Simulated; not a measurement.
# Mg2Tb2, a composed functional: a self-consistent calculation at fixed positions

Program: an electronic-structure code (development build), plane waves with its own PAW datasets. The cell is strained, with displaced atoms. It was generated, and needn't be a real material.

## Input

Lengths are in Å, energies in eV and positions fractional. Keys for the starting density, mixing and convergence are left out.

```yaml
crystal:
  lattice:
    - [7.541519, -0.028428, -0.030011]
    - [-0.014214, 3.884509, 0.041832]
    - [-0.015006, 0.041832, 3.863444]
  atoms:
    - { symbol: Mg, position: [0.989088, 0.888716, 0.003686] }
    - { symbol: Mg, position: [0.505108, 0.942301, 0.023743] }
    - { symbol: Tb, position: [0.299052, 0.473294, 0.548914] }
    - { symbol: Tb, position: [0.736881, 0.507573, 0.500652] }
kpoints:
  mp_grid: { grid: [3, 5, 5], shift: [0.0, 0.5, 0.0] }
magnetization:
  spin_polarized: false
scf:
  occupations: { method: gaussian, width: 0.0293 }
  lower_state_search: "off"
hamiltonian:
  pseudopotentials: { kind: paw }
  xc: { exchange: { rpbe: 0.72, pbe: 0.28 }, correlation: lyp }
basis:
  ecutwfc: 420
```

## Result

- Free energy: -23729.4808 eV per cell, -5932.3702 eV per atom (its zero depends on the PAW datasets)
- Energy extrapolated to zero smearing: -23729.4775 eV per cell
- Valence electrons: 58
- k-points at the start of the run: 38
- Spin: not polarised

Electrons near each atom are the smooth valence density's integral over a sphere (radii in Å: Mg 1.40, Tb 1.40). The spheres may overlap, only waves up to 11 Å⁻¹ are summed, and the values aren't ionic charges.

| Atom | Electrons |
|---|---|
| Mg 1 | 8.91 |
| Mg 2 | 9.07 |
| Tb 3 | 16.86 |
| Tb 4 | 16.89 |

Long-wave Fourier components of the smooth valence density, as its integral over the cell times exp(-iG·r), in electrons:

| h k l | d, Å | Re | Im |
|---|---|---|---|
| 1 0 0 | 7.541 | -6.71 | 1.70 |
| 0 1 0 | 3.884 | -13.8 | 6.33 |
| 0 0 1 | 3.863 | -11.0 | 2.84 |
| 2 0 0 | 3.771 | -8.69 | 6.17 |
| 1 -1 0 | 3.463 | 6.67 | -2.87 |
| 1 0 -1 | 3.449 | 1.15 | -0.13 |
| 1 1 0 | 3.442 | 0.51 | 2.66 |
| 1 0 1 | 3.427 | 8.48 | -0.59 |
| 0 1 1 | 2.769 | 33.7 | 3.65 |
| 2 -1 0 | 2.715 | 30.0 | -11.7 |
| 0 1 -1 | 2.710 | 31.2 | 12.2 |
| 2 0 -1 | 2.709 | 34.2 | 0.20 |
| 2 1 0 | 2.696 | 31.2 | 3.57 |
| 2 0 1 | 2.688 | 30.2 | -7.46 |

This state isn't known to be the ground state.
